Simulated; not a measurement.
# NaDySe2, a composed functional: a self-consistent calculation at fixed positions

Program: an electronic-structure code (development build), plane waves with its own PAW datasets. The cell is a known structure type with other elements put in, at an estimated volume. It was generated, and needn't be a real material.

## Input

Lengths are in Å, energies in eV and positions fractional. Keys for the starting density, mixing and convergence are left out.

```yaml
crystal:
  lattice:
    - [2.020965, 3.500414, 0.0]
    - [-2.020965, 3.500414, 0.0]
    - [0.0, -2.333606, 7.119009]
  atoms:
    - { symbol: Na, position: [0.0, 0.0, 0.0] }
    - { symbol: Dy, position: [0.5, 0.5, 0.5] }
    - { symbol: Se, position: [0.23958, 0.23958, 0.71874] }
    - { symbol: Se, position: [0.76042, 0.76042, 0.28126] }
kpoints:
  mp_grid: { grid: [5, 5, 3], shift: [0.0, 0.0, 0.5] }
magnetization:
  spin_polarized: false
scf:
  occupations: { method: gaussian, width: 0.0753 }
  lower_state_search: "off"
hamiltonian:
  pseudopotentials: { kind: paw }
  xc: { exchange: { rpbe: 0.11, rpw86: 0.89 }, correlation: vwn5 }
basis:
  ecutwfc: 420
```

## Result

- Free energy: -23327.8478 eV per cell, -5831.9619 eV per atom (its zero depends on the PAW datasets)
- Energy extrapolated to zero smearing: -23327.8183 eV per cell
- Valence electrons: 61
- k-points at the start of the run: 24
- Spin: not polarised

Electrons near each atom are the smooth valence density's integral over a sphere (radii in Å: Na 1.40, Dy 1.40, Se 1.40). The spheres may overlap, only waves up to 11 Å⁻¹ are summed, and the values aren't ionic charges.

| Atom | Electrons |
|---|---|
| Na 1 | 8.23 |
| Dy 2 | 17.89 |
| Se 3 | 15.18 |
| Se 4 | 15.18 |

Long-wave Fourier components of the smooth valence density, as its integral over the cell times exp(-iG·r), in electrons:

| h k l | d, Å | Re | Im |
|---|---|---|---|
| 0 0 1 | 7.119 | -15.5 | 0.00 |
| 0 0 2 | 3.559 | -1.31 | 0.00 |
| 1 0 0 | 3.454 | -5.26 | 0.00 |
| 0 1 0 | 3.454 | -5.26 | 0.00 |
| 1 1 -1 | 3.454 | -5.24 | 0.00 |
| 1 0 -1 | 3.326 | -2.79 | 0.00 |
| 0 1 -1 | 3.326 | -2.79 | 0.00 |
| 1 1 0 | 3.326 | -2.78 | 0.00 |
| 0 1 1 | 2.927 | 39.9 | 0.00 |
| 1 0 1 | 2.927 | 39.9 | 0.00 |
| 1 1 -2 | 2.927 | 39.9 | 0.00 |
| 0 1 -2 | 2.707 | 1.24 | 0.00 |
| 1 0 -2 | 2.707 | 1.24 | 0.00 |
| 1 1 1 | 2.707 | 1.26 | 0.00 |

This state isn't known to be the ground state.
